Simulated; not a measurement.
# SnH6K2O6, PBE: a self-consistent calculation at fixed positions

Program: an electronic-structure code (development build), plane waves with its own PAW datasets. The cell is strained, with displaced atoms. It was generated, and needn't be a real material.

## Input

Lengths are in Å, energies in eV and positions fractional. Keys for the starting density, mixing and convergence are left out.

```yaml
crystal:
  lattice:
    - [3.277749, 1.902333, 4.160302]
    - [-3.250004, 1.745586, 4.208354]
    - [-0.121874, -3.859122, 4.277697]
  atoms:
    - { symbol: Sn, position: [0.999383, 0.002712, 0.998586] }
    - { symbol: H, position: [0.253491, 0.352942, 0.793552] }
    - { symbol: H, position: [0.810738, 0.249508, 0.334081] }
    - { symbol: H, position: [0.350393, 0.801225, 0.255453] }
    - { symbol: H, position: [0.78139, 0.637983, 0.191153] }
    - { symbol: H, position: [0.228984, 0.761915, 0.6322] }
    - { symbol: H, position: [0.628486, 0.182435, 0.76738] }
    - { symbol: K, position: [0.285427, 0.298464, 0.286379] }
    - { symbol: K, position: [0.71129, 0.708453, 0.714429] }
    - { symbol: O, position: [0.271657, 0.196399, 0.803464] }
    - { symbol: O, position: [0.805178, 0.310671, 0.171005] }
    - { symbol: O, position: [0.187905, 0.780664, 0.286679] }
    - { symbol: O, position: [0.692898, 0.828403, 0.203303] }
    - { symbol: O, position: [0.1815, 0.715944, 0.80959] }
    - { symbol: O, position: [0.824067, 0.209034, 0.698245] }
kpoints:
  mp_grid: { grid: [4, 4, 4], shift: [0.5, 0.0, 0.0] }
magnetization:
  spin_polarized: false
scf:
  occupations: { method: fermi_dirac }
  lower_state_search: "off"
hamiltonian:
  pseudopotentials: { kind: paw }
  xc: pbe
basis:
  ecutwfc: 420
```

## Result

- Free energy: -12602.9269 eV per cell, -840.1951 eV per atom (its zero depends on the PAW datasets)
- Energy extrapolated to zero smearing: -12602.9269 eV per cell
- Valence electrons: 74
- k-points at the start of the run: 32
- Spin: not polarised

Electrons near each atom are the smooth valence density's integral over a sphere (radii in Å: Sn 1.40, H 0.66, K 1.40, O 0.95). The spheres may overlap, only waves up to 11 Å⁻¹ are summed, and the values aren't ionic charges.

| Atom | Electrons |
|---|---|
| Sn 1 | 12.80 |
| H 2 | 1.50 |
| H 3 | 1.32 |
| H 4 | 1.22 |
| H 5 | 0.90 |
| H 6 | 1.16 |
| H 7 | 0.81 |
| K 8 | 7.87 |
| K 9 | 7.86 |
| O 10 | 6.04 |
| O 11 | 5.94 |
| O 12 | 5.93 |
| O 13 | 5.80 |
| O 14 | 5.91 |
| O 15 | 5.77 |

Long-wave Fourier components of the smooth valence density, as its integral over the cell times exp(-iG·r), in electrons:

| h k l | d, Å | Re | Im |
|---|---|---|---|
| 0 0 1 | 5.242 | 12.7 | 0.13 |
| 1 0 0 | 5.197 | 13.5 | -0.41 |
| 0 1 0 | 5.068 | 10.4 | -0.10 |
| 0 1 1 | 4.325 | 9.01 | 0.08 |
| 1 1 1 | 4.213 | 10.5 | -0.30 |
| 1 0 1 | 4.176 | 8.54 | 1.73 |
| 1 1 0 | 4.156 | 7.79 | -0.78 |
| 1 0 -1 | 3.343 | 9.72 | -1.19 |
| 1 -1 0 | 3.261 | 8.54 | 1.24 |
| 0 1 -1 | 3.207 | 8.52 | -1.16 |
| 1 -1 -1 | 2.833 | 5.49 | -1.95 |
| 1 1 2 | 2.800 | 3.66 | -1.55 |
| 1 1 -1 | 2.750 | 5.33 | -0.63 |
| 1 2 1 | 2.740 | 4.27 | 1.36 |

This state isn't known to be the ground state.
